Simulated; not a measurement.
# As2Ag, PBE: a self-consistent calculation at fixed positions

Program: an electronic-structure code (development build), plane waves with its own PAW datasets. The cell is a known structure type with other elements put in, at an estimated volume. It was generated, and needn't be a real material.

## Input

Lengths are in Å, energies in eV and positions fractional. Keys for the starting density, mixing and convergence are left out.

```yaml
crystal:
  lattice:
    - [-2.170524, 2.170524, 2.72158]
    - [2.170524, -2.170524, 2.72158]
    - [2.170524, 2.170524, -2.72158]
  atoms:
    - { symbol: As, position: [0.75, 0.25, 0.5] }
    - { symbol: As, position: [0.25, 0.75, 0.5] }
    - { symbol: Ag, position: [0.0, 0.0, 0.0] }
kpoints:
  mp_grid: { grid: [5, 5, 6], shift: [0.0, 0.0, 0.5] }
magnetization:
  spin_polarized: false
scf:
  occupations: { method: fermi_dirac }
  lower_state_search: "off"
hamiltonian:
  pseudopotentials: { kind: paw }
  xc: pbe
basis:
  ecutwfc: 420
```

## Result

- Free energy: -17300.9396 eV per cell, -5766.9799 eV per atom (its zero depends on the PAW datasets)
- Energy extrapolated to zero smearing: -17300.9171 eV per cell
- Valence electrons: 49
- k-points at the start of the run: 45
- Spin: not polarised

Electrons near each atom are the smooth valence density's integral over a sphere (radii in Å: As 1.40, Ag 1.40). The spheres may overlap, only waves up to 11 Å⁻¹ are summed, and the values aren't ionic charges.

| Atom | Electrons |
|---|---|
| As 1 | 14.18 |
| As 2 | 14.18 |
| Ag 3 | 18.59 |

Long-wave Fourier components of the smooth valence density, as its integral over the cell times exp(-iG·r), in electrons:

| h k l | d, Å | Re | Im |
|---|---|---|---|
| 0 1 -1 | 3.394 | 13.6 | 0.00 |
| 1 0 0 | 3.394 | 13.6 | 0.00 |
| 0 1 0 | 3.394 | 13.6 | 0.00 |
| 1 0 -1 | 3.394 | 13.6 | 0.00 |
| 0 0 1 | 3.070 | -7.56 | 0.00 |
| 1 -1 0 | 3.070 | -7.54 | 0.00 |
| 1 1 -1 | 2.722 | -7.12 | 0.00 |
| 1 -1 1 | 2.171 | 24.7 | 0.00 |
| 1 -1 -1 | 2.171 | 24.7 | 0.00 |
| 0 2 -1 | 2.036 | 23.1 | 0.00 |
| 1 1 0 | 2.036 | 23.1 | 0.00 |
| 1 1 -2 | 2.036 | 23.1 | 0.00 |
| 2 0 -1 | 2.036 | 23.1 | 0.00 |
| 0 1 -2 | 1.829 | 7.22 | 0.00 |

This state isn't known to be the ground state.
